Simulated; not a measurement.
# MnC2H6, RPBE: a self-consistent calculation at fixed positions

Program: an electronic-structure code (development build), plane waves with its own PAW datasets. The system is an isolated atom, molecule or cluster in a periodic box.

## Input

Lengths are in Å, energies in eV and positions fractional. Keys for the starting density, mixing and convergence are left out.

```yaml
crystal:
  lattice:
    - [14.343966, 0.0, 0.0]
    - [0.0, 12.813605, 0.0]
    - [0.0, 0.0, 14.821987]
  atoms:
    - { symbol: Mn, position: [0.541435841, 0.431811935, 0.51625398] }
    - { symbol: C, position: [0.564088947, 0.535015122, 0.413639177] }
    - { symbol: H, position: [0.50712592, 0.593476886, 0.407948574] }
    - { symbol: H, position: [0.636848913, 0.568394027, 0.427559154] }
    - { symbol: H, position: [0.568612516, 0.476904238, 0.351439157] }
    - { symbol: C, position: [0.417834523, 0.475222368, 0.581528192] }
    - { symbol: H, position: [0.388750504, 0.530050022, 0.550990291] }
    - { symbol: H, position: [0.363151087, 0.406523114, 0.578872434] }
    - { symbol: H, position: [0.415406793, 0.495423968, 0.648560843] }
kpoints:
  mp_grid: { grid: [1, 1, 1], shift: [0.0, 0.0, 0.0] }
magnetization:
  spin_polarized: false
scf:
  occupations: { method: methfessel_paxton, width: 0.0336 }
  lower_state_search: "off"
hamiltonian:
  pseudopotentials: { kind: paw }
  xc: rpbe
basis:
  ecutwfc: 420
```

## Result

- Free energy: -4498.5272 eV per cell, -499.8364 eV per atom (its zero depends on the PAW datasets)
- Energy extrapolated to zero smearing: -4498.5238 eV per cell
- Valence electrons: 29
- k-points at the start of the run: 1
- Spin: not polarised

Electrons near each atom are the smooth valence density's integral over a sphere (radii in Å: Mn 1.40, C 1.06, H 0.66). The spheres may overlap, only waves up to 11 Å⁻¹ are summed, and the values aren't ionic charges.

| Atom | Electrons |
|---|---|
| Mn 1 | 14.17 |
| C 2 | 4.21 |
| H 3 | 0.84 |
| H 4 | 0.80 |
| H 5 | 0.76 |
| C 6 | 4.53 |
| H 7 | 1.10 |
| H 8 | 0.77 |
| H 9 | 0.95 |

Long-wave Fourier components of the smooth valence density, as its integral over the cell times exp(-iG·r), in electrons:

| h k l | d, Å | Re | Im |
|---|---|---|---|
| 0 0 1 | 14.822 | -26.1 | 1.21 |
| 1 0 0 | 14.344 | -26.0 | 2.65 |
| 0 1 0 | 12.814 | -26.4 | -5.34 |
| 1 0 1 | 10.308 | 26.4 | -3.60 |
| 1 0 -1 | 10.308 | 20.5 | -1.74 |
| 0 1 1 | 9.694 | 25.5 | 4.13 |
| 0 1 -1 | 9.694 | 21.7 | 6.41 |
| 1 1 0 | 9.556 | 23.9 | 2.72 |
| 1 -1 0 | 9.556 | 23.3 | -7.30 |
| 1 1 1 | 8.031 | -26.1 | -1.63 |
| 1 1 -1 | 8.031 | -17.3 | -3.65 |
| 1 -1 1 | 8.031 | -21.9 | 8.04 |
| 1 -1 -1 | 8.031 | -19.7 | 6.53 |
| 0 0 2 | 7.411 | 18.9 | -2.50 |

This state isn't known to be the ground state.
